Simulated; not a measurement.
# O2LiCr, a composed functional: a self-consistent calculation at fixed positions

Program: an electronic-structure code (development build), plane waves with its own PAW datasets. The cell is strained, with displaced atoms. It was generated, and needn't be a real material.

## Input

Lengths are in Å, energies in eV and positions fractional. Keys for the starting density, mixing and convergence are left out.

```yaml
crystal:
  lattice:
    - [2.942394, -0.004513, 0.011019]
    - [-1.475105, 2.600428, 0.03022]
    - [0.020877, -1.6637, 4.911957]
  atoms:
    - { symbol: O, position: [0.356353, 0.541405, 0.73353] }
    - { symbol: O, position: [0.758239, 0.512314, 0.319525] }
    - { symbol: Li, position: [0.075385, 0.036958, 0.993573] }
    - { symbol: Cr, position: [0.566151, 0.061069, 0.538768], spin: 3.0 }
kpoints:
  mp_grid: { grid: [4, 4, 2], shift: [0, 0, 0] }
magnetization:
  spin_polarized: true
scf:
  occupations: { method: fermi_dirac, width: 0.0505 }
hamiltonian:
  pseudopotentials: { kind: paw }
  xc: { preset: r2scan0, exx: 0.063 }
basis:
  ecutwfc: 500
```

## Result

The hybrid ran on the mesh above. Its free energy and density were then corrected to a 7×7×4 mesh, by adding the change that an r2SCAN run showed between the two meshes.

- Free energy: -4728.2373 eV per cell, -1182.0593 eV per atom (its zero depends on the PAW datasets)
- Valence electrons: 29
- k-points at the start of the run: 20
- Spin: collinear
- Total spin moment of the cell: about 3.0 μB

Electrons near each atom are the smooth valence density's integral over a sphere (radii in Å: O 0.95, Li 1.40, Cr 1.40). The spheres may overlap, only waves up to 11 Å⁻¹ are summed, and the values aren't ionic charges. The spin moments are the program's own, from other spheres that don't overlap.

| Atom | Electrons | Spin moment, μB |
|---|---|---|
| O 1 | 5.84 | 0.04 |
| O 2 | 5.77 | 0.03 |
| Li 3 | 2.99 | 0.00 |
| Cr 4 | 14.25 | 2.34 |

Long-wave Fourier components of the smooth valence density, as the integral over the cell of the density times exp(-iG·r), in electrons:

| h k l | d, Å | Re | Im |
|---|---|---|---|
| 0 0 1 | 4.934 | -11.9 | 3.36 |
| 0 1 -1 | 2.546 | -3.71 | 0.69 |
| 1 -1 0 | 2.529 | -4.90 | -0.45 |
| 1 0 0 | 2.528 | -8.33 | 3.40 |
| 0 1 0 | 2.472 | 1.45 | -2.12 |
| 0 0 2 | 2.467 | 2.48 | -1.46 |
| 1 -1 1 | 2.417 | 2.12 | 0.20 |
| 1 0 -1 | 2.402 | 2.97 | -0.94 |
| 1 0 1 | 2.124 | 12.7 | -8.33 |
| 1 -1 -1 | 2.114 | 14.2 | 0.90 |
| 0 1 -2 | 2.099 | 13.6 | 1.11 |
| 0 1 1 | 1.980 | -2.89 | 3.24 |
| 1 -1 2 | 1.931 | -2.54 | 2.02 |
| 1 0 -2 | 1.916 | -0.79 | -1.33 |

This state isn't known to be the ground state. The atoms' spin moments are those before the correction to the finer mesh. A hybrid can settle in a wrong state on a partly filled d or f shell, so these values are doubtful.
